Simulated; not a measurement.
# Te2As2Na2, PBE: a self-consistent calculation at fixed positions

Program: an electronic-structure code (development build), plane waves with its own PAW datasets. The cell is a known structure type with other elements put in, at an estimated volume. It was generated, and needn't be a real material.

## Input

Lengths are in Å, energies in eV and positions fractional. Keys for the starting density, mixing and convergence are left out.

```yaml
crystal:
  lattice:
    - [4.573127, 0.0, 0.0]
    - [-2.286564, 3.960446, 0.0]
    - [0.0, 0.0, 8.494381]
  atoms:
    - { symbol: Te, position: [0.3333, 0.6667, 0.75] }
    - { symbol: Te, position: [0.6666, 0.3333, 0.25] }
    - { symbol: As, position: [0.3333, 0.6667, 0.25] }
    - { symbol: As, position: [0.6666, 0.3333, 0.75] }
    - { symbol: Na, position: [0.0, 0.0, 0.0] }
    - { symbol: Na, position: [0.0, 0.0, 0.5] }
kpoints:
  mp_grid: { grid: [5, 5, 2], shift: [0.0, 0.0, 0.0] }
magnetization:
  spin_polarized: false
scf:
  occupations: { method: fermi_dirac, width: 0.0806 }
  lower_state_search: "off"
hamiltonian:
  pseudopotentials: { kind: paw }
  xc: pbe
basis:
  ecutwfc: 420
```

## Result

- Free energy: -26644.8905 eV per cell, -4440.8151 eV per atom (its zero depends on the PAW datasets)
- Energy extrapolated to zero smearing: -26644.8407 eV per cell
- Valence electrons: 80
- k-points at the start of the run: 18
- Spin: not polarised

Electrons near each atom are the smooth valence density's integral over a sphere (radii in Å: Te 1.40, As 1.40, Na 1.40). The spheres may overlap, only waves up to 11 Å⁻¹ are summed, and the values aren't ionic charges.

| Atom | Electrons |
|---|---|
| Te 1 | 14.19 |
| Te 2 | 14.19 |
| As 3 | 14.05 |
| As 4 | 14.05 |
| Na 5 | 8.21 |
| Na 6 | 8.21 |

Long-wave Fourier components of the smooth valence density, as its integral over the cell times exp(-iG·r), in electrons:

| h k l | d, Å | Re | Im |
|---|---|---|---|
| 0 0 2 | 4.247 | -32.8 | 0.00 |
| 0 1 0 | 3.960 | -8.65 | 0.00 |
| 1 0 0 | 3.960 | -8.67 | -0.01 |
| 1 -1 0 | 3.960 | -8.67 | -0.01 |
| 0 1 1 | 3.590 | 0.69 | 0.00 |
| 0 1 -1 | 3.590 | -0.69 | 0.00 |
| 1 0 1 | 3.590 | -0.69 | 0.00 |
| 1 0 -1 | 3.590 | 0.69 | 0.00 |
| 1 -1 1 | 3.590 | 0.69 | 0.00 |
| 1 -1 -1 | 3.590 | -0.69 | 0.00 |
| 0 1 2 | 2.897 | 31.9 | 0.00 |
| 0 1 -2 | 2.897 | 31.9 | 0.00 |
| 1 0 2 | 2.897 | 31.9 | 0.01 |
| 1 0 -2 | 2.897 | 31.9 | 0.01 |

This state isn't known to be the ground state.
